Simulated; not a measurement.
# O6AuGd2, PBE: a self-consistent calculation at fixed positions

Program: an electronic-structure code (development build), plane waves with its own PAW datasets. The cell is a crystal's, with a point defect. It was generated, and needn't be a real material.

## Input

Lengths are in Å, energies in eV and positions fractional. Keys for the starting density, mixing and convergence are left out.

```yaml
crystal:
  lattice:
    - [3.803327, -0.011511, -0.036508]
    - [-0.125616, 5.799767, 0.053979]
    - [-1.700145, -0.0254, 6.970624]
  atoms:
    - { symbol: O, position: [0.065741, 0.805392, 0.797162] }
    - { symbol: O, position: [0.841633, 0.220161, 0.218848] }
    - { symbol: Au, position: [0.018002, 0.992291, 0.970831] }
    - { symbol: O, position: [0.256814, 0.309975, 0.903632] }
    - { symbol: O, position: [0.854045, 0.711471, 0.120347] }
    - { symbol: Gd, position: [0.409914, 0.48559, 0.239874] }
    - { symbol: Gd, position: [0.643057, 0.504717, 0.744616] }
    - { symbol: O, position: [0.490262, 0.755749, 0.482056] }
    - { symbol: O, position: [0.540787, 0.246175, 0.547686] }
kpoints:
  mp_grid: { grid: [5, 3, 3], shift: [0.0, 0.0, 0.5] }
magnetization:
  spin_polarized: false
scf:
  occupations: { method: fermi_dirac }
  lower_state_search: "off"
hamiltonian:
  pseudopotentials: { kind: paw }
  xc: pbe
basis:
  ecutwfc: 420
```

## Result

- Free energy: -35200.4095 eV per cell, -3911.1566 eV per atom (its zero depends on the PAW datasets)
- Energy extrapolated to zero smearing: -35199.6857 eV per cell
- Valence electrons: 91
- k-points at the start of the run: 23
- Spin: not polarised

Electrons near each atom are the smooth valence density's integral over a sphere (radii in Å: O 0.95, Au 1.40, Gd 1.40). The spheres may overlap, only waves up to 11 Å⁻¹ are summed, and the values aren't ionic charges.

| Atom | Electrons |
|---|---|
| O 1 | 5.77 |
| O 2 | 5.40 |
| Au 3 | 18.28 |
| O 4 | 5.54 |
| O 5 | 5.51 |
| Gd 6 | 15.71 |
| Gd 7 | 15.95 |
| O 8 | 5.38 |
| O 9 | 5.44 |

Long-wave Fourier components of the smooth valence density, as its integral over the cell times exp(-iG·r), in electrons:

| h k l | d, Å | Re | Im |
|---|---|---|---|
| 0 0 1 | 6.954 | 17.6 | 3.30 |
| 0 1 0 | 5.800 | -13.6 | -0.18 |
| 0 1 1 | 4.464 | 8.82 | 3.64 |
| 0 1 -1 | 4.444 | 14.9 | -2.61 |
| 1 0 0 | 3.685 | -4.31 | 3.66 |
| 1 0 -1 | 3.649 | 30.5 | -7.72 |
| 0 0 2 | 3.477 | -8.96 | 1.23 |
| 1 -1 0 | 3.143 | 30.4 | -8.61 |
| 1 -1 -1 | 3.124 | -1.24 | -6.39 |
| 1 1 0 | 3.079 | 26.8 | 2.31 |
| 1 1 -1 | 3.054 | -2.91 | 3.96 |
| 0 1 2 | 2.988 | 29.4 | 7.36 |
| 0 1 -2 | 2.976 | 28.5 | -4.99 |
| 1 0 1 | 2.968 | 19.0 | -0.45 |

This state isn't known to be the ground state.
